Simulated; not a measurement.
# B6Na2Ba8Ca12, r2SCAN: a self-consistent calculation at fixed positions

Program: an electronic-structure code (development build), plane waves with its own PAW datasets. The cell is disordered. It was generated, and needn't be a real material.

## Input

Lengths are in Å, energies in eV and positions fractional. Keys for the starting density, mixing and convergence are left out.

```yaml
crystal:
  lattice:
    - [8.560023, 2.410239, -0.727356]
    - [-0.54015, 9.098387, -0.394707]
    - [-1.674968, -0.510614, 9.143571]
  atoms:
    - { symbol: B, position: [0.881526, 0.116602, 0.151616] }
    - { symbol: B, position: [0.661448, 0.301917, 0.575148] }
    - { symbol: B, position: [0.757387, 0.341324, 0.381985] }
    - { symbol: B, position: [0.520223, 0.135306, 0.459143] }
    - { symbol: B, position: [0.903169, 0.470312, 0.881947] }
    - { symbol: B, position: [0.482349, 0.124976, 0.680361] }
    - { symbol: Na, position: [0.243745, 0.527504, 0.221857] }
    - { symbol: Na, position: [0.446281, 0.817207, 0.707013] }
    - { symbol: Ba, position: [0.34674, 0.39549, 0.545431] }
    - { symbol: Ba, position: [0.934188, 0.171897, 0.791992] }
    - { symbol: Ba, position: [0.18099, 0.092497, 0.561764] }
    - { symbol: Ba, position: [0.518772, 0.633509, 0.031234] }
    - { symbol: Ba, position: [0.803728, 0.039789, 0.392003] }
    - { symbol: Ba, position: [0.628468, 0.263238, 0.949136] }
    - { symbol: Ba, position: [0.117314, 0.644737, 0.895062] }
    - { symbol: Ba, position: [0.910421, 0.444125, 0.170181] }
    - { symbol: Ca, position: [0.789032, 0.921109, 0.903565] }
    - { symbol: Ca, position: [0.261136, 0.942033, 0.919757] }
    - { symbol: Ca, position: [0.480081, 0.935626, 0.22441] }
    - { symbol: Ca, position: [0.061813, 0.767392, 0.567572] }
    - { symbol: Ca, position: [0.478958, 0.257566, 0.221504] }
    - { symbol: Ca, position: [0.165165, 0.13306, 0.217772] }
    - { symbol: Ca, position: [0.303464, 0.79894, 0.386319] }
    - { symbol: Ca, position: [0.983568, 0.430933, 0.558559] }
    - { symbol: Ca, position: [0.74526, 0.694685, 0.371979] }
    - { symbol: Ca, position: [0.977261, 0.785481, 0.194201] }
    - { symbol: Ca, position: [0.256258, 0.292617, 0.863149] }
    - { symbol: Ca, position: [0.762228, 0.659248, 0.691262] }
kpoints:
  mp_grid: { grid: [2, 2, 2], shift: [0.0, 0.5, 0.0] }
magnetization:
  spin_polarized: false
scf:
  occupations: { method: gaussian, width: 0.033 }
  lower_state_search: "off"
hamiltonian:
  pseudopotentials: { kind: paw }
  xc: r2scan
basis:
  ecutwfc: 500
```

## Result

- Free energy: -73462.4206 eV per cell, -2623.6579 eV per atom (its zero depends on the PAW datasets)
- Energy extrapolated to zero smearing: -73462.4116 eV per cell
- Valence electrons: 236
- k-points at the start of the run: 4
- Spin: not polarised

Electrons near each atom are the smooth valence density's integral over a sphere (radii in Å: B 1.15, Na 1.40, Ba 1.40, Ca 1.40). The spheres may overlap, only waves up to 11 Å⁻¹ are summed, and the values aren't ionic charges.

| Atom | Electrons |
|---|---|
| B 1 | 2.44 |
| B 2 | 2.31 |
| B 3 | 2.35 |
| B 4 | 2.49 |
| B 5 | 2.44 |
| B 6 | 2.37 |
| Na 7 | 8.52 |
| Na 8 | 8.47 |
| Ba 9 | 7.55 |
| Ba 10 | 7.57 |
| Ba 11 | 7.64 |
| Ba 12 | 7.50 |
| Ba 13 | 7.62 |
| Ba 14 | 7.57 |
| Ba 15 | 7.59 |
| Ba 16 | 7.56 |
| Ca 17 | 8.52 |
| Ca 18 | 8.61 |
| Ca 19 | 8.74 |
| Ca 20 | 8.63 |
| Ca 21 | 8.65 |
| Ca 22 | 8.62 |
| Ca 23 | 8.60 |
| Ca 24 | 8.69 |
| Ca 25 | 8.67 |
| Ca 26 | 8.61 |
| Ca 27 | 8.61 |
| Ca 28 | 8.63 |

Long-wave Fourier components of the smooth valence density, as its integral over the cell times exp(-iG·r), in electrons:

| h k l | d, Å | Re | Im |
|---|---|---|---|
| 0 0 1 | 8.966 | -2.41 | -8.09 |
| 0 1 0 | 8.903 | 6.48 | 5.25 |
| 1 0 0 | 8.422 | 10.1 | -11.1 |
| 1 0 -1 | 7.113 | -4.76 | -6.01 |
| 1 1 0 | 6.843 | -12.2 | 0.93 |
| 0 1 -1 | 6.416 | 0.45 | -2.90 |
| 0 1 1 | 6.223 | 2.11 | -5.41 |
| 1 1 -1 | 6.172 | -3.15 | 5.21 |
| 1 -1 0 | 5.583 | -5.24 | -9.43 |
| 1 0 1 | 5.479 | -6.49 | 5.96 |
| 1 -1 -1 | 5.096 | 4.63 | 1.90 |
| 1 1 1 | 4.919 | 15.0 | 1.02 |
| 0 0 2 | 4.483 | -13.8 | 3.81 |
| 1 0 -2 | 4.459 | 9.49 | 4.95 |

This state isn't known to be the ground state.
